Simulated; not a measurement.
# Zn2O2CaB2, a composed functional: a self-consistent calculation at fixed positions

Program: an electronic-structure code (development build), plane waves with its own PAW datasets. The cell is a known structure type with other elements put in, at an estimated volume. It was generated, and needn't be a real material.

## Input

Lengths are in Å, energies in eV and positions fractional. Keys for the starting density, mixing and convergence are left out.

```yaml
crystal:
  lattice:
    - [2.434979, 4.217506, 0.0]
    - [-2.434979, 4.217506, 0.0]
    - [0.0, 0.0, 7.210923]
  atoms:
    - { symbol: Zn, position: [0.6667, 0.6666, 0.7] }
    - { symbol: Zn, position: [0.3333, 0.3334, 0.3] }
    - { symbol: O, position: [0.6667, 0.6666, 0.45] }
    - { symbol: O, position: [0.3333, 0.3334, 0.55] }
    - { symbol: Ca, position: [0.0, 0.0, 0.0] }
    - { symbol: B, position: [0.6667, 0.6666, 0.25] }
    - { symbol: B, position: [0.3333, 0.3334, 0.75] }
kpoints:
  mp_grid: { grid: [4, 4, 3], shift: [0.0, 0.0, 0.0] }
magnetization:
  spin_polarized: false
scf:
  occupations: { method: fermi_dirac }
  lower_state_search: "off"
hamiltonian:
  pseudopotentials: { kind: paw }
  xc: { exchange: { rpw86: 0.15, pbe: 0.85 }, correlation: pbe }
total_charge: 1
basis:
  ecutwfc: 420
```

## Result

- Free energy: -9916.3061 eV per cell, -1416.6152 eV per atom (its zero depends on the PAW datasets)
- Energy extrapolated to zero smearing: -9916.2920 eV per cell
- Valence electrons: 51
- k-points at the start of the run: 17
- Spin: not polarised

Electrons near each atom are the smooth valence density's integral over a sphere (radii in Å: Zn 1.40, O 0.95, Ca 1.40, B 1.15). The spheres may overlap, only waves up to 11 Å⁻¹ are summed, and the values aren't ionic charges.

| Atom | Electrons |
|---|---|
| Zn 1 | 11.27 |
| Zn 2 | 11.27 |
| O 3 | 5.71 |
| O 4 | 5.71 |
| Ca 5 | 8.14 |
| B 6 | 2.85 |
| B 7 | 2.85 |

Long-wave Fourier components of the smooth valence density, as its integral over the cell times exp(-iG·r), in electrons:

| h k l | d, Å | Re | Im |
|---|---|---|---|
| 0 0 1 | 7.211 | -9.07 | 0.00 |
| 0 1 0 | 4.218 | -10.0 | 0.00 |
| 1 0 0 | 4.218 | -10.0 | 0.00 |
| 1 1 0 | 4.218 | -10.0 | 0.00 |
| 0 1 1 | 3.640 | 3.96 | 0.00 |
| 0 1 -1 | 3.640 | 23.4 | 0.00 |
| 1 0 1 | 3.640 | 3.95 | 0.00 |
| 1 0 -1 | 3.640 | 23.4 | 0.00 |
| 1 1 1 | 3.640 | 23.4 | 0.00 |
| 1 1 -1 | 3.640 | 3.95 | 0.00 |
| 0 0 2 | 3.606 | -3.51 | 0.00 |
| 0 1 2 | 2.740 | 13.2 | 0.00 |
| 0 1 -2 | 2.740 | 5.47 | 0.00 |
| 1 0 2 | 2.740 | 13.2 | 0.00 |

This state isn't known to be the ground state.
